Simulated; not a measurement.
# Fe2K2S4, PBE: a self-consistent calculation at fixed positions

Program: an electronic-structure code (development build), plane waves with its own PAW datasets. The cell matches entry 1008695 of the Crystallography Open Database, at 1.013 times its volume per atom.

## Input

Lengths are in Å, energies in eV and positions fractional. Keys for the starting density, mixing and convergence are left out.

```yaml
crystal:
  lattice:
    - [3.556385, 5.689112, 0.0]
    - [3.556385, -5.689112, 0.0]
    - [2.137718, 0.0, -4.987667]
  atoms:
    - { symbol: Fe, position: [0.002, 0.998, 0.75] }
    - { symbol: Fe, position: [0.998, 0.002, 0.25] }
    - { symbol: K, position: [0.359, 0.641, 0.75] }
    - { symbol: K, position: [0.641, 0.359, 0.25] }
    - { symbol: S, position: [0.295, 0.077, 0.877] }
    - { symbol: S, position: [0.923, 0.705, 0.623] }
    - { symbol: S, position: [0.705, 0.923, 0.123] }
    - { symbol: S, position: [0.077, 0.295, 0.377] }
kpoints:
  mp_grid: { grid: [3, 3, 4], shift: [0.0, 0.0, 0.0] }
magnetization:
  spin_polarized: false
scf:
  occupations: { method: fermi_dirac }
  lower_state_search: "off"
hamiltonian:
  pseudopotentials: { kind: paw }
  xc: pbe
basis:
  ecutwfc: 420
```

## Result

- Free energy: -15650.3156 eV per cell, -1956.2894 eV per atom (its zero depends on the PAW datasets)
- Energy extrapolated to zero smearing: -15650.1768 eV per cell
- Valence electrons: 74
- k-points at the start of the run: 14
- Spin: not polarised

Electrons near each atom are the smooth valence density's integral over a sphere (radii in Å: Fe 1.40, K 1.40, S 1.32). The spheres may overlap, only waves up to 11 Å⁻¹ are summed, and the values aren't ionic charges.

| Atom | Electrons |
|---|---|
| Fe 1 | 16.19 |
| Fe 2 | 16.19 |
| K 3 | 7.82 |
| K 4 | 7.82 |
| S 5 | 5.40 |
| S 6 | 5.40 |
| S 7 | 5.40 |
| S 8 | 5.40 |

Long-wave Fourier components of the smooth valence density, as its integral over the cell times exp(-iG·r), in electrons:

| h k l | d, Å | Re | Im |
|---|---|---|---|
| 1 -1 0 | 5.689 | 29.7 | 0.00 |
| 0 1 0 | 5.668 | 25.3 | 0.00 |
| 1 0 0 | 5.668 | 25.3 | 0.00 |
| 0 1 1 | 4.605 | -6.48 | 0.00 |
| 1 0 1 | 4.605 | 6.48 | 0.00 |
| 1 -1 1 | 3.750 | -1.23 | 0.00 |
| 1 -1 -1 | 3.750 | 1.23 | 0.00 |
| 1 -2 0 | 3.281 | 31.2 | 0.00 |
| 2 -1 0 | 3.281 | 31.2 | 0.00 |
| 1 1 0 | 3.269 | 26.4 | 0.00 |
| 0 1 -1 | 3.236 | 15.6 | 0.00 |
| 1 0 -1 | 3.236 | -15.6 | 0.00 |
| 1 -2 -1 | 3.030 | -2.07 | 0.00 |
| 2 -1 1 | 3.030 | 2.07 | 0.00 |

This state isn't known to be the ground state.
